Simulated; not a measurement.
# LuLi, a composed functional: a self-consistent calculation at fixed positions

Program: an electronic-structure code (development build), plane waves with its own PAW datasets. The cell is a known structure type with other elements put in, at an estimated volume. It was generated, and needn't be a real material.

## Input

Lengths are in Å, energies in eV and positions fractional. Keys for the starting density, mixing and convergence are left out.

```yaml
crystal:
  lattice:
    - [3.370059, 0.0, 0.0]
    - [0.0, 3.370059, 0.0]
    - [0.0, 0.0, 3.370059]
  atoms:
    - { symbol: Lu, position: [0.5, 0.5, 0.5] }
    - { symbol: Li, position: [0.0, 0.0, 0.0] }
kpoints:
  mp_grid: { grid: [5, 5, 5], shift: [0.0, 0.0, 0.0] }
magnetization:
  spin_polarized: false
scf:
  occupations: { method: tetrahedron }
  lower_state_search: "off"
hamiltonian:
  pseudopotentials: { kind: paw }
  xc: { exchange: r2scan, correlation: pbe }
basis:
  ecutwfc: 500
```

## Result

- Free energy: -14945.9443 eV per cell, -7472.9722 eV per atom (its zero depends on the PAW datasets)
- Valence electrons: 28
- k-points at the start of the run: 10
- Spin: not polarised

Electrons near each atom are the smooth valence density's integral over a sphere (radii in Å: Lu 1.40, Li 1.40). The spheres may overlap, only waves up to 11 Å⁻¹ are summed, and the values aren't ionic charges.

| Atom | Electrons |
|---|---|
| Lu 1 | 22.86 |
| Li 2 | 3.08 |

Long-wave Fourier components of the smooth valence density, as its integral over the cell times exp(-iG·r), in electrons:

| h k l | d, Å | Re | Im |
|---|---|---|---|
| 0 0 1 | 3.370 | -16.2 | 0.00 |
| 0 1 0 | 3.370 | -16.2 | 0.00 |
| 1 0 0 | 3.370 | -16.2 | 0.00 |
| 0 1 1 | 2.383 | 16.3 | 0.00 |
| 0 1 -1 | 2.383 | 16.3 | 0.00 |
| 1 0 1 | 2.383 | 16.3 | 0.00 |
| 1 0 -1 | 2.383 | 16.3 | 0.00 |
| 1 1 0 | 2.383 | 16.3 | 0.00 |
| 1 -1 0 | 2.383 | 16.3 | 0.00 |
| 1 1 1 | 1.946 | -10.9 | 0.00 |
| 1 1 -1 | 1.946 | -10.9 | 0.00 |
| 1 -1 1 | 1.946 | -10.9 | 0.00 |
| 1 -1 -1 | 1.946 | -10.9 | 0.00 |
| 0 0 2 | 1.685 | 11.6 | 0.00 |

This state isn't known to be the ground state.
